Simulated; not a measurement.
# Ge2LuCo2, r2SCAN: a self-consistent calculation at fixed positions

Program: an electronic-structure code (development build), plane waves with its own PAW datasets. The cell is a known structure type with other elements put in, at an estimated volume. It was generated, and needn't be a real material.

## Input

Lengths are in Å, energies in eV and positions fractional. Keys for the starting density, mixing and convergence are left out.

```yaml
crystal:
  lattice:
    - [0.0, 3.97752, 0.0]
    - [3.97752, 0.0, 0.0]
    - [1.98876, 1.98876, -4.82655]
  atoms:
    - { symbol: Ge, position: [0.37, 0.37, 0.26] }
    - { symbol: Ge, position: [0.63, 0.63, 0.74] }
    - { symbol: Lu, position: [0.0, 0.0, 0.0] }
    - { symbol: Co, position: [0.75, 0.25, 0.5] }
    - { symbol: Co, position: [0.25, 0.75, 0.5] }
kpoints:
  mp_grid: { grid: [5, 5, 4], shift: [0.0, 0.0, 0.0] }
magnetization:
  spin_polarized: false
scf:
  occupations: { method: fermi_dirac }
  lower_state_search: "off"
hamiltonian:
  pseudopotentials: { kind: paw }
  xc: r2scan
basis:
  ecutwfc: 500
```

## Result

- Free energy: -33615.0918 eV per cell, -6723.0184 eV per atom (its zero depends on the PAW datasets)
- Energy extrapolated to zero smearing: -33615.0358 eV per cell
- Valence electrons: 87
- k-points at the start of the run: 33
- Spin: not polarised

Electrons near each atom are the smooth valence density's integral over a sphere (radii in Å: Ge 1.40, Lu 1.40, Co 1.39). The spheres may overlap, only waves up to 11 Å⁻¹ are summed, and the values aren't ionic charges.

| Atom | Electrons |
|---|---|
| Ge 1 | 13.48 |
| Ge 2 | 13.48 |
| Lu 3 | 22.86 |
| Co 4 | 17.01 |
| Co 5 | 17.01 |

Long-wave Fourier components of the smooth valence density, as its integral over the cell times exp(-iG·r), in electrons:

| h k l | d, Å | Re | Im |
|---|---|---|---|
| 0 0 1 | 4.827 | -10.5 | 0.00 |
| 0 1 0 | 3.678 | 4.32 | 0.00 |
| 0 1 1 | 3.678 | 4.32 | 0.00 |
| 1 0 0 | 3.678 | 4.32 | 0.00 |
| 1 0 1 | 3.678 | 4.32 | 0.00 |
| 1 1 1 | 2.812 | 10.6 | 0.00 |
| 1 -1 0 | 2.812 | 10.6 | 0.00 |
| 0 1 2 | 2.502 | 28.5 | 0.00 |
| 0 1 -1 | 2.502 | 28.5 | 0.00 |
| 1 0 2 | 2.502 | 28.5 | 0.00 |
| 1 0 -1 | 2.502 | 28.5 | 0.00 |
| 1 1 0 | 2.430 | 36.1 | 0.00 |
| 1 1 2 | 2.430 | 36.1 | 0.00 |
| 1 -1 1 | 2.430 | 36.1 | 0.00 |

This state isn't known to be the ground state.
